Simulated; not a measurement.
# Nb6In2, r2SCAN: a self-consistent calculation at fixed positions

Program: an electronic-structure code (development build), plane waves with its own PAW datasets. The cell is a crystal's, with a point defect. It was generated, and needn't be a real material.

## Input

Lengths are in Å, energies in eV and positions fractional. Keys for the starting density, mixing and convergence are left out.

```yaml
crystal:
  lattice:
    - [5.368116, -3.5e-05, -0.006538]
    - [-3.5e-05, 5.351803, -0.004125]
    - [-0.006538, -0.004125, 5.350127]
  atoms:
    - { symbol: Nb, position: [0.231318, 0.993567, 0.495484] }
    - { symbol: Nb, position: [0.498178, 0.755388, 0.987626] }
    - { symbol: In, position: [0.731094, 0.993095, 0.49884] }
    - { symbol: Nb, position: [0.496316, 0.242579, 0.004335] }
    - { symbol: Nb, position: [0.021807, 0.511483, 0.74634] }
    - { symbol: Nb, position: [0.006407, 0.508768, 0.247731] }
    - { symbol: In, position: [0.999803, 0.997828, 0.990735] }
    - { symbol: Nb, position: [0.489524, 0.493002, 0.514518] }
kpoints:
  mp_grid: { grid: [4, 4, 4], shift: [0.5, 0.5, 0.5] }
magnetization:
  spin_polarized: false
scf:
  occupations: { method: fermi_dirac, width: 0.024 }
  lower_state_search: "off"
hamiltonian:
  pseudopotentials: { kind: paw }
  xc: r2scan
basis:
  ecutwfc: 500
```

## Result

- Free energy: -38604.5554 eV per cell, -4825.5694 eV per atom (its zero depends on the PAW datasets)
- Energy extrapolated to zero smearing: -38604.5469 eV per cell
- Valence electrons: 104
- k-points at the start of the run: 32
- Spin: not polarised

Electrons near each atom are the smooth valence density's integral over a sphere (radii in Å: Nb 1.40, In 1.40). The spheres may overlap, only waves up to 11 Å⁻¹ are summed, and the values aren't ionic charges.

| Atom | Electrons |
|---|---|
| Nb 1 | 11.31 |
| Nb 2 | 11.37 |
| In 3 | 11.77 |
| Nb 4 | 11.36 |
| Nb 5 | 11.39 |
| Nb 6 | 11.34 |
| In 7 | 11.81 |
| Nb 8 | 11.35 |

Long-wave Fourier components of the smooth valence density, as its integral over the cell times exp(-iG·r), in electrons:

| h k l | d, Å | Re | Im |
|---|---|---|---|
| 1 0 0 | 5.368 | 0.15 | -2.69 |
| 0 1 0 | 5.352 | 1.46 | 1.92 |
| 0 0 1 | 5.350 | -0.09 | 1.73 |
| 1 0 -1 | 3.794 | -0.16 | 0.51 |
| 1 -1 0 | 3.790 | -0.06 | 1.07 |
| 1 1 0 | 3.790 | -0.19 | 4.19 |
| 0 1 -1 | 3.787 | 1.69 | 0.25 |
| 1 0 1 | 3.785 | 1.27 | -1.04 |
| 0 1 1 | 3.781 | -0.32 | -0.80 |
| 1 1 -1 | 3.097 | 0.71 | -2.69 |
| 1 -1 -1 | 3.094 | 1.93 | -2.19 |
| 1 -1 1 | 3.092 | -0.98 | -0.06 |
| 1 1 1 | 3.089 | 0.18 | -0.32 |
| 2 0 0 | 2.684 | 23.7 | -3.75 |

This state isn't known to be the ground state.
